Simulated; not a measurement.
# Pd2B2Pr, a composed functional: a self-consistent calculation at fixed positions

Program: an electronic-structure code (development build), plane waves with its own PAW datasets. The cell is a known structure type with other elements put in, at an estimated volume. It was generated, and needn't be a real material.

## Input

Lengths are in Å, energies in eV and positions fractional. Keys for the starting density, mixing and convergence are left out.

```yaml
crystal:
  lattice:
    - [0.0, 3.89619622, 0.0]
    - [3.89619622, 0.0, 0.0]
    - [1.94809811, 1.94809811, -4.56048785]
  atoms:
    - { symbol: Pd, position: [0.75, 0.25, 0.5] }
    - { symbol: Pd, position: [0.25, 0.75, 0.5] }
    - { symbol: B, position: [0.375, 0.375, 0.25] }
    - { symbol: B, position: [0.625, 0.625, 0.75] }
    - { symbol: Pr, position: [0.0, 0.0, 0.0] }
kpoints:
  mp_grid: { grid: [5, 5, 4], shift: [0.5, 0.5, 0.0] }
magnetization:
  spin_polarized: false
scf:
  occupations: { method: fermi_dirac }
  lower_state_search: "off"
hamiltonian:
  pseudopotentials: { kind: paw }
  xc: { exchange: { pbe: 0.6, b88: 0.4 }, correlation: vwn5 }
basis:
  ecutwfc: 420
```

## Result

- Free energy: -21397.2003 eV per cell, -4279.4401 eV per atom (its zero depends on the PAW datasets)
- Energy extrapolated to zero smearing: -21396.9937 eV per cell
- Valence electrons: 55
- k-points at the start of the run: 33
- Spin: not polarised

Electrons near each atom are the smooth valence density's integral over a sphere (radii in Å: Pd 1.40, B 1.15, Pr 1.40). The spheres may overlap, only waves up to 11 Å⁻¹ are summed, and the values aren't ionic charges.

| Atom | Electrons |
|---|---|
| Pd 1 | 17.72 |
| Pd 2 | 17.72 |
| B 3 | 2.74 |
| B 4 | 2.74 |
| Pr 5 | 10.56 |

Long-wave Fourier components of the smooth valence density, as its integral over the cell times exp(-iG·r), in electrons:

| h k l | d, Å | Re | Im |
|---|---|---|---|
| 0 0 1 | 4.561 | -20.7 | 0.00 |
| 0 1 0 | 3.583 | 4.53 | 0.00 |
| 1 0 0 | 3.583 | 4.53 | 0.00 |
| 0 1 1 | 3.583 | 4.53 | 0.00 |
| 1 0 1 | 3.583 | 4.53 | 0.00 |
| 1 1 1 | 2.755 | -14.4 | 0.00 |
| 1 -1 0 | 2.755 | -14.4 | 0.00 |
| 0 1 -1 | 2.397 | 5.03 | 0.00 |
| 1 0 -1 | 2.397 | 5.03 | 0.00 |
| 0 1 2 | 2.397 | 5.03 | 0.00 |
| 1 0 2 | 2.397 | 5.03 | 0.00 |
| 1 1 0 | 2.358 | 22.1 | 0.00 |
| 1 1 2 | 2.358 | 22.1 | 0.00 |
| 1 -1 1 | 2.358 | 22.1 | 0.00 |

This state isn't known to be the ground state.
